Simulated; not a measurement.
# Zn6N2Ge3, PBEsol with spin-orbit coupling: a self-consistent calculation at fixed positions

Program: an electronic-structure code (development build), plane waves with its own PAW datasets. The cell is a known structure type with other elements put in, at an estimated volume. It was generated, and needn't be a real material.

## Input

Lengths are in Å, energies in eV and positions fractional. Keys for the starting density, mixing and convergence are left out.

```yaml
crystal:
  lattice:
    - [6.965623, 0.0, 0.0]
    - [-3.482812, 6.032408, 0.0]
    - [0.0, 0.0, 3.722484]
  atoms:
    - { symbol: Zn, position: [0.1897, 0.0, 0.0] }
    - { symbol: Zn, position: [0.8103, 0.8103, 0.0] }
    - { symbol: Zn, position: [0.0, 0.1897, 0.0] }
    - { symbol: "N", position: [0.3333, 0.6667, 0.0] }
    - { symbol: "N", position: [0.6667, 0.3333, 0.0] }
    - { symbol: Ge, position: [0.3827, 0.0, 0.5] }
    - { symbol: Ge, position: [0.6173, 0.6173, 0.5] }
    - { symbol: Ge, position: [0.0, 0.3827, 0.5] }
    - { symbol: Zn, position: [0.7112, 0.0, 0.5] }
    - { symbol: Zn, position: [0.2888, 0.2888, 0.5] }
    - { symbol: Zn, position: [0.0, 0.7112, 0.5] }
kpoints:
  mp_grid: { grid: [3, 3, 5], shift: [0.0, 0.0, 0.5] }
magnetization:
  noncollinear: true
  spin_orbit: true
scf:
  occupations: { method: gaussian, width: 0.0428 }
hamiltonian:
  pseudopotentials: { kind: paw_fr }
  xc: pbesol
basis:
  ecutwfc: 420
```

## Result

- Free energy: -33190.9299 eV per cell, -3017.3573 eV per atom (its zero depends on the PAW datasets)
- Energy extrapolated to zero smearing: -33190.9235 eV per cell
- Valence electrons: 124
- k-points at the start of the run: 12
- Spin: spinor wavefunctions, with every site's spin moment under 0.01 μB

Electrons near each atom are the smooth valence density's integral over a sphere (radii in Å: Zn 1.40, N 1.02, Ge 1.40). The spheres may overlap, only waves up to 11 Å⁻¹ are summed, and the values aren't ionic charges.

| Atom | Electrons |
|---|---|
| Zn 1 | 11.95 |
| Zn 2 | 11.95 |
| Zn 3 | 11.95 |
| N 4 | 4.24 |
| N 5 | 4.24 |
| Ge 6 | 13.23 |
| Ge 7 | 13.23 |
| Ge 8 | 13.23 |
| Zn 9 | 11.70 |
| Zn 10 | 11.70 |
| Zn 11 | 11.70 |

Long-wave Fourier components of the smooth valence density, as its integral over the cell times exp(-iG·r), in electrons:

| h k l | d, Å | Re | Im |
|---|---|---|---|
| 0 1 0 | 6.032 | 13.7 | 0.00 |
| 1 0 0 | 6.032 | 13.7 | 0.00 |
| 1 -1 0 | 6.032 | 13.7 | 0.00 |
| 0 0 1 | 3.723 | -24.5 | 0.00 |
| 1 1 0 | 3.483 | -19.2 | -13.1 |
| 1 -2 0 | 3.483 | -19.2 | -13.1 |
| 2 -1 0 | 3.483 | -19.2 | 13.1 |
| 0 1 1 | 3.168 | 11.9 | 0.00 |
| 0 1 -1 | 3.168 | 11.9 | 0.00 |
| 1 0 1 | 3.168 | 11.9 | 0.00 |
| 1 0 -1 | 3.168 | 11.9 | 0.00 |
| 1 -1 1 | 3.168 | 11.9 | 0.00 |
| 1 -1 -1 | 3.168 | 11.9 | 0.00 |
| 0 2 0 | 3.016 | -2.02 | 0.00 |

A later search on this cell and these settings reached a lower state, so the state above isn't the ground state.
